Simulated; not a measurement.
# Cr2Si6Ce, PBE: a self-consistent calculation at fixed positions

Program: an electronic-structure code (development build), plane waves with its own PAW datasets. The cell is a known structure type with other elements put in, then strained and with its atoms displaced. It was generated, and needn't be a real material.

## Input

Lengths are in Å, energies in eV and positions fractional. Keys for the starting density, mixing and convergence are left out.

```yaml
crystal:
  lattice:
    - [0.030198, -0.02915, 3.692696]
    - [3.852732, -4.899227, 1.917361]
    - [3.738101, 4.832638, -1.853499]
  atoms:
    - { symbol: Cr, position: [0.245241, 0.850625, 0.140943] }
    - { symbol: Cr, position: [0.847195, 0.115023, 0.823751] }
    - { symbol: Si, position: [0.358161, 0.856206, 0.503689] }
    - { symbol: Si, position: [0.635835, 0.085301, 0.469127] }
    - { symbol: Si, position: [0.68854, 0.532417, 0.918471] }
    - { symbol: Si, position: [0.263045, 0.457469, 0.102999] }
    - { symbol: Si, position: [0.462807, 0.859042, 0.874561] }
    - { symbol: Si, position: [0.512819, 0.108451, 0.125988] }
    - { symbol: Ce, position: [0.021041, 0.527712, 0.513596] }
kpoints:
  mp_grid: { grid: [5, 3, 3], shift: [0.0, 0.0, 0.0] }
magnetization:
  spin_polarized: false
scf:
  occupations: { method: fermi_dirac, width: 0.1439 }
  lower_state_search: "off"
hamiltonian:
  pseudopotentials: { kind: paw }
  xc: pbe
basis:
  ecutwfc: 420
```

## Result

- Free energy: -17141.6074 eV per cell, -1904.6230 eV per atom (its zero depends on the PAW datasets)
- Energy extrapolated to zero smearing: -17141.2793 eV per cell
- Valence electrons: 64
- k-points at the start of the run: 23
- Spin: not polarised

Electrons near each atom are the smooth valence density's integral over a sphere (radii in Å: Cr 1.40, Si 1.40, Ce 1.40). The spheres may overlap, only waves up to 11 Å⁻¹ are summed, and the values aren't ionic charges.

| Atom | Electrons |
|---|---|
| Cr 1 | 14.16 |
| Cr 2 | 13.74 |
| Si 3 | 4.06 |
| Si 4 | 4.12 |
| Si 5 | 4.04 |
| Si 6 | 3.92 |
| Si 7 | 4.74 |
| Si 8 | 4.50 |
| Ce 9 | 9.50 |

Long-wave Fourier components of the smooth valence density, as its integral over the cell times exp(-iG·r), in electrons:

| h k l | d, Å | Re | Im |
|---|---|---|---|
| 0 1 0 | 6.028 | 10.6 | 4.55 |
| 0 0 1 | 5.928 | 7.59 | 1.46 |
| 0 1 -1 | 4.850 | 0.22 | -0.85 |
| 0 1 1 | 3.795 | 20.7 | 2.27 |
| 1 1 -1 | 3.469 | 17.0 | -7.47 |
| 1 0 0 | 3.433 | 5.85 | -3.02 |
| 1 1 0 | 3.342 | 11.3 | -2.08 |
| 1 0 -1 | 3.299 | 12.9 | -7.50 |
| 0 2 0 | 3.014 | 4.98 | -1.77 |
| 0 2 -1 | 2.994 | -18.4 | 0.06 |
| 0 0 2 | 2.964 | -0.20 | -2.31 |
| 0 1 -2 | 2.956 | -19.7 | 2.26 |
| 1 2 -1 | 2.780 | -1.63 | 0.68 |
| 1 1 -2 | 2.736 | -6.20 | -0.27 |

This state isn't known to be the ground state.
